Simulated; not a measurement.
# Tl4Zr2S6, r2SCAN with spin-orbit coupling: a self-consistent calculation at fixed positions

Program: an electronic-structure code (development build), plane waves with its own PAW datasets. The cell matches entry 7019865 of the Crystallography Open Database, at 0.987 times its volume per atom.

## Input

Lengths are in Å, energies in eV and positions fractional. Keys for the starting density, mixing and convergence are left out.

```yaml
crystal:
  lattice:
    - [7.880575, 0.0, 0.0]
    - [0.0, 3.748298, 0.0]
    - [-1.331004, 0.0, 10.142784]
  atoms:
    - { symbol: Tl, position: [0.06374, 0.25, 0.66029] }
    - { symbol: Tl, position: [0.93626, 0.75, 0.33971] }
    - { symbol: Tl, position: [0.75009, 0.25, 0.00227] }
    - { symbol: Tl, position: [0.24991, 0.75, 0.99773] }
    - { symbol: Zr, position: [0.41111, 0.25, 0.33548] }
    - { symbol: Zr, position: [0.58889, 0.75, 0.66452] }
    - { symbol: S, position: [0.1362, 0.25, 0.1927] }
    - { symbol: S, position: [0.8638, 0.75, 0.8073] }
    - { symbol: S, position: [0.4565, 0.25, 0.7868] }
    - { symbol: S, position: [0.5435, 0.75, 0.2132] }
    - { symbol: S, position: [0.6888, 0.25, 0.51506] }
    - { symbol: S, position: [0.3112, 0.75, 0.48494] }
kpoints:
  mp_grid: { grid: [3, 5, 2], shift: [0.5, 0.0, 0.5] }
magnetization:
  noncollinear: true
  spin_orbit: true
scf:
  occupations: { method: fermi_dirac }
hamiltonian:
  pseudopotentials: { kind: paw_fr }
  xc: r2scan
basis:
  ecutwfc: 500
```

## Result

- Free energy: -59529.4303 eV per cell, -4960.7859 eV per atom (its zero depends on the PAW datasets)
- Energy extrapolated to zero smearing: -59529.4298 eV per cell
- Valence electrons: 112
- k-points at the start of the run: 9
- Spin: spinor wavefunctions, with every site's spin moment under 0.01 μB

Electrons near each atom are the smooth valence density's integral over a sphere (radii in Å: Tl 1.40, Zr 1.40, S 1.32). The spheres may overlap, only waves up to 11 Å⁻¹ are summed, and the values aren't ionic charges.

| Atom | Electrons |
|---|---|
| Tl 1 | 11.18 |
| Tl 2 | 11.18 |
| Tl 3 | 11.19 |
| Tl 4 | 11.19 |
| Zr 5 | 9.96 |
| Zr 6 | 9.96 |
| S 7 | 5.37 |
| S 8 | 5.37 |
| S 9 | 5.39 |
| S 10 | 5.39 |
| S 11 | 5.45 |
| S 12 | 5.45 |

Long-wave Fourier components of the smooth valence density, as the integral over the cell of the density times exp(-iG·r), in electrons:

| h k l | d, Å | Re | Im |
|---|---|---|---|
| 0 0 1 | 10.143 | -4.65 | 0.00 |
| 1 0 0 | 7.814 | -3.73 | 0.00 |
| 1 0 -1 | 6.620 | 8.59 | 0.00 |
| 1 0 1 | 5.834 | -5.04 | 0.00 |
| 0 0 2 | 5.071 | -3.10 | 0.00 |
| 1 0 -2 | 4.532 | -0.63 | 0.00 |
| 1 0 2 | 4.022 | -0.94 | 0.00 |
| 2 0 0 | 3.907 | 1.11 | 0.00 |
| 2 0 -1 | 3.816 | -32.0 | 0.00 |
| 0 1 1 | 3.516 | 2.50 | 0.00 |
| 0 1 -1 | 3.516 | -2.50 | 0.00 |
| 2 0 1 | 3.496 | -8.19 | 0.00 |
| 0 0 3 | 3.381 | 28.2 | 0.00 |
| 1 1 0 | 3.380 | 1.91 | 0.00 |

This state isn't known to be the ground state.
